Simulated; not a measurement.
# Si2Ho, PBE +U: a self-consistent calculation at fixed positions

Program: an electronic-structure code (development build), plane waves with its own PAW datasets. The cell is a known structure type with other elements put in, then strained and with its atoms displaced. It was generated, and needn't be a real material.

## Input

Lengths are in Å, energies in eV and positions fractional. Keys for the starting density, mixing and convergence are left out.

```yaml
crystal:
  lattice:
    - [3.775632, 0.023014, -0.03894]
    - [-1.867885, 3.306445, 0.053622]
    - [-0.045254, 0.045829, 4.493414]
  atoms:
    - { symbol: Si, position: [0.358788, 0.676018, 0.51633], spin: 0.0 }
    - { symbol: Si, position: [0.673226, 0.257831, 0.488418], spin: 0.0 }
    - { symbol: Ho, position: [0.97278, 0.930612, 0.033118], spin: 4.0 }
kpoints:
  mp_grid: { grid: [6, 5, 4], shift: [0.0, 0.0, 0.5] }
magnetization:
  spin_polarized: true
scf:
  occupations: { method: fermi_dirac }
hamiltonian:
  pseudopotentials: { kind: paw }
  xc: pbe
  hubbard:
    projectors: all-electron-ortho-atomic
    sites: [{ species: Ho, l: f, u_eff: 4.51 }]
basis:
  ecutwfc: 420
```

## Result

- Free energy: -12590.4232 eV per cell, -4196.8077 eV per atom (its zero depends on the PAW datasets)
- Energy extrapolated to zero smearing: -12590.3803 eV per cell
- Valence electrons: 29
- k-points at the start of the run: 60
- Spin: collinear
- Total spin moment of the cell: about 3.7 μB

Electrons near each atom are the smooth valence density's integral over a sphere (radii in Å: Si 1.40, Ho 1.40). The spheres may overlap, only waves up to 11 Å⁻¹ are summed, and the values aren't ionic charges. The spin moments are the program's own, from other spheres that don't overlap.

| Atom | Electrons | Spin moment, μB |
|---|---|---|
| Si 1 | 3.99 | 0.00 |
| Si 2 | 4.00 | 0.00 |
| Ho 3 | 18.89 | 3.69 |

Eigenvalues of the Hubbard occupation matrices (spin up; spin down):

- Ho 3 4f: 1.00 1.00 1.00 1.00 1.00 1.00 1.00; 0.00 0.01 0.01 0.34 0.99 1.00 1.00

Long-wave Fourier components of the smooth valence density, as its integral over the cell times exp(-iG·r), in electrons:

| h k l | d, Å | Re | Im |
|---|---|---|---|
| 0 0 1 | 4.492 | 11.7 | -3.41 |
| 0 1 0 | 3.317 | 12.4 | 5.95 |
| 1 0 0 | 3.299 | 12.5 | 2.62 |
| 1 -1 0 | 3.264 | 11.9 | -3.14 |
| 0 1 1 | 2.695 | 12.3 | 2.84 |
| 1 -1 -1 | 2.676 | 13.5 | -1.04 |
| 1 0 -1 | 2.669 | 12.2 | 4.51 |
| 1 0 1 | 2.649 | 13.2 | -0.57 |
| 0 1 -1 | 2.643 | 10.2 | 7.44 |
| 1 -1 1 | 2.606 | 11.6 | -5.78 |
| 0 0 2 | 2.246 | 10.2 | -4.27 |
| 1 1 0 | 1.919 | 7.12 | 5.04 |
| 1 -2 0 | 1.898 | 6.53 | -5.55 |
| 2 -1 0 | 1.887 | 8.52 | -0.77 |

This state isn't known to be the ground state. An open f shell has many self-consistent states, and a run often ends in a higher one.
